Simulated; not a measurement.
# Hg2NaS4InP, a composed functional: a self-consistent calculation at fixed positions

Program: an electronic-structure code (development build), plane waves with its own PAW datasets. The cell is a stack of two films. It was generated, and needn't be a real material.

## Input

Lengths are in Å, energies in eV and positions fractional. Keys for the starting density, mixing and convergence are left out.

```yaml
crystal:
  lattice:
    - [5.284745, 0.046717, 0.021161]
    - [2.689533, 5.330892, 0.161754]
    - [0.032301, 0.228594, 7.905443]
  atoms:
    - { symbol: Hg, position: [0.944939, 0.966156, 0.072405] }
    - { symbol: Hg, position: [0.311418, 0.196201, 0.201045] }
    - { symbol: Na, position: [0.638293, 0.589934, 0.15873] }
    - { symbol: S, position: [0.14609, 0.402956, 0.90693] }
    - { symbol: S, position: [0.07873, 0.452463, 0.390886] }
    - { symbol: S, position: [0.712203, 0.126958, 0.604497] }
    - { symbol: S, position: [0.465318, 0.756319, 0.757409] }
    - { symbol: In, position: [0.85479, 0.418329, 0.658729] }
    - { symbol: P, position: [0.509307, 0.084778, 0.822287] }
kpoints:
  mp_grid: { grid: [4, 4, 3], shift: [0.5, 0.0, 0.5] }
magnetization:
  spin_polarized: false
scf:
  occupations: { method: methfessel_paxton, width: 0.0114 }
  lower_state_search: "off"
hamiltonian:
  pseudopotentials: { kind: paw }
  xc: { exchange: rpbe, correlation: pbe }
basis:
  ecutwfc: 420
```

## Result

- Free energy: -39132.2367 eV per cell, -4348.0263 eV per atom (its zero depends on the PAW datasets)
- Energy extrapolated to zero smearing: -39132.2367 eV per cell
- Valence electrons: 91
- k-points at the start of the run: 24
- Spin: not polarised

Electrons near each atom are the smooth valence density's integral over a sphere (radii in Å: Hg 1.40, Na 1.40, S 1.32, In 1.40, P 1.39). The spheres may overlap, only waves up to 11 Å⁻¹ are summed, and the values aren't ionic charges.

| Atom | Electrons |
|---|---|
| Hg 1 | 18.52 |
| Hg 2 | 18.83 |
| Na 3 | 8.21 |
| S 4 | 5.50 |
| S 5 | 5.60 |
| S 6 | 5.54 |
| S 7 | 5.48 |
| In 8 | 11.78 |
| P 9 | 4.97 |

Long-wave Fourier components of the smooth valence density, as its integral over the cell times exp(-iG·r), in electrons:

| h k l | d, Å | Re | Im |
|---|---|---|---|
| 0 0 1 | 7.896 | 18.5 | -11.0 |
| 0 1 0 | 5.300 | 4.72 | -17.7 |
| 1 1 0 | 4.762 | -10.8 | -4.66 |
| 1 0 0 | 4.697 | 8.48 | 2.19 |
| 0 1 1 | 4.522 | 10.2 | -4.65 |
| 0 1 -1 | 4.289 | 21.4 | 12.7 |
| 1 1 1 | 4.138 | 11.8 | 14.1 |
| 1 0 -1 | 4.070 | 17.8 | -4.72 |
| 1 1 -1 | 4.021 | -0.46 | -0.49 |
| 1 0 1 | 4.003 | -9.54 | -4.19 |
| 0 0 2 | 3.948 | -11.9 | -29.4 |
| 0 1 2 | 3.257 | 3.16 | 1.15 |
| 1 1 2 | 3.089 | 9.42 | 3.91 |
| 0 1 -2 | 3.083 | 11.6 | 14.5 |

This state isn't known to be the ground state.
